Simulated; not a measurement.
# PdMn, r2SCAN0: a self-consistent calculation at fixed positions

Program: an electronic-structure code (development build), plane waves with its own PAW datasets. The cell is a known structure type with other elements put in, at an estimated volume. It was generated, and needn't be a real material.

## Input

Lengths are in Å, energies in eV and positions fractional. Keys for the starting density, mixing and convergence are left out.

```yaml
crystal:
  lattice:
    - [3.037003, 0.0, 0.0]
    - [0.0, 3.037003, 0.0]
    - [0.0, 0.0, 3.037003]
  atoms:
    - { symbol: Pd, position: [0.5, 0.5, 0.5] }
    - { symbol: Mn, position: [0.0, 0.0, 0.0] }
kpoints:
  mp_grid: { grid: [4, 4, 4], shift: [0, 0, 0] }
magnetization:
  spin_polarized: false
scf:
  occupations: { method: fermi_dirac }
hamiltonian:
  pseudopotentials: { kind: paw }
  xc: r2scan0
basis:
  ecutwfc: 500
```

## Result

The hybrid ran on the mesh above. Its free energy and density were then corrected to a 6×6×6 mesh, by adding the change that an r2SCAN run showed between the two meshes.

- Free energy: -10883.1854 eV per cell, -5441.5927 eV per atom (its zero depends on the PAW datasets)
- Valence electrons: 33
- k-points at the start of the run: 10
- Spin: not polarised

Electrons near each atom are the smooth valence density's integral over a sphere (radii in Å: Pd 1.40, Mn 1.40). The spheres may overlap, only waves up to 11 Å⁻¹ are summed, and the values aren't ionic charges.

| Atom | Electrons |
|---|---|
| Pd 1 | 17.58 |
| Mn 2 | 14.36 |

Long-wave Fourier components of the smooth valence density, as its integral over the cell times exp(-iG·r), in electrons:

| h k l | d, Å | Re | Im |
|---|---|---|---|
| 0 0 1 | 3.037 | -1.39 | 0.00 |
| 0 1 0 | 3.037 | -1.39 | 0.00 |
| 1 0 0 | 3.037 | -1.39 | 0.00 |
| 0 1 1 | 2.147 | 16.2 | 0.00 |
| 0 1 -1 | 2.147 | 16.2 | 0.00 |
| 1 0 1 | 2.147 | 16.2 | 0.00 |
| 1 0 -1 | 2.147 | 16.2 | 0.00 |
| 1 1 0 | 2.147 | 16.2 | 0.00 |
| 1 -1 0 | 2.147 | 16.2 | 0.00 |
| 1 1 1 | 1.753 | 0.52 | 0.00 |
| 1 1 -1 | 1.753 | 0.52 | 0.00 |
| 1 -1 1 | 1.753 | 0.52 | 0.00 |
| 1 -1 -1 | 1.753 | 0.52 | 0.00 |
| 0 0 2 | 1.518 | 9.82 | 0.00 |

A later search on this cell and these settings reached a state 226 meV per atom lower, so the state above isn't the ground state.
